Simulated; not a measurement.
# Ta2Se4Pb2Ga, PBE: a self-consistent calculation at fixed positions

Program: an electronic-structure code (development build), plane waves with its own PAW datasets. The cell is a crystal's, with a point defect. It was generated, and needn't be a real material.

## Input

Lengths are in Å, energies in eV and positions fractional. Keys for the starting density, mixing and convergence are left out.

```yaml
crystal:
  lattice:
    - [5.325007, 3.136958, 0.003784]
    - [-1.785672, 3.155438, 0.026343]
    - [3.524681, 0.055738, 9.422674]
  atoms:
    - { symbol: Ta, position: [0.395145, 0.248812, 0.515128] }
    - { symbol: Ta, position: [0.894546, 0.737484, 0.493385] }
    - { symbol: Se, position: [0.382546, 0.705992, 0.335295] }
    - { symbol: Se, position: [0.882556, 0.084189, 0.271627] }
    - { symbol: Se, position: [0.119285, 0.913837, 0.690192] }
    - { symbol: Se, position: [0.681272, 0.34124, 0.668799] }
    - { symbol: Pb, position: [0.971533, 0.999042, 0.00537] }
    - { symbol: Pb, position: [0.483686, 0.410436, 0.990626] }
    - { symbol: Ga, position: [0.116854, 0.544556, 0.14475] }
kpoints:
  mp_grid: { grid: [3, 5, 2], shift: [0.5, 0.5, 0.5] }
magnetization:
  spin_polarized: false
scf:
  occupations: { method: fermi_dirac }
  lower_state_search: "off"
hamiltonian:
  pseudopotentials: { kind: paw }
  xc: pbe
total_charge: 2
basis:
  ecutwfc: 420
```

## Result

- Free energy: -69358.9078 eV per cell, -7706.5453 eV per atom (its zero depends on the PAW datasets)
- Energy extrapolated to zero smearing: -69358.8247 eV per cell
- Valence electrons: 129
- k-points at the start of the run: 15
- Spin: not polarised

Electrons near each atom are the smooth valence density's integral over a sphere (radii in Å: Ta 1.40, Se 1.40, Pb 1.40, Ga 1.40). The spheres may overlap, only waves up to 11 Å⁻¹ are summed, and the values aren't ionic charges.

| Atom | Electrons |
|---|---|
| Ta 1 | 10.93 |
| Ta 2 | 10.84 |
| Se 3 | 15.05 |
| Se 4 | 15.21 |
| Se 5 | 14.97 |
| Se 6 | 15.08 |
| Pb 7 | 12.09 |
| Pb 8 | 11.98 |
| Ga 9 | 12.52 |

Long-wave Fourier components of the smooth valence density, as its integral over the cell times exp(-iG·r), in electrons:

| h k l | d, Å | Re | Im |
|---|---|---|---|
| 0 0 1 | 9.433 | -13.3 | -9.48 |
| 1 0 1 | 5.874 | 2.07 | -8.83 |
| 1 0 0 | 5.871 | 12.8 | -3.66 |
| 0 0 2 | 4.717 | 0.70 | -16.4 |
| 1 0 2 | 4.410 | -9.48 | -16.7 |
| 1 0 -1 | 4.405 | 13.4 | 2.38 |
| 0 1 0 | 3.570 | 2.24 | -0.28 |
| 0 1 -1 | 3.550 | -14.7 | -8.53 |
| 1 0 3 | 3.222 | -19.8 | 2.25 |
| 1 0 -2 | 3.219 | -10.4 | 12.3 |
| 0 1 1 | 3.161 | 5.51 | -1.76 |
| 1 1 0 | 3.151 | 42.6 | 17.0 |
| 0 0 3 | 3.144 | 30.7 | 2.55 |
| 0 1 -2 | 3.120 | 2.11 | -9.44 |

This state isn't known to be the ground state.
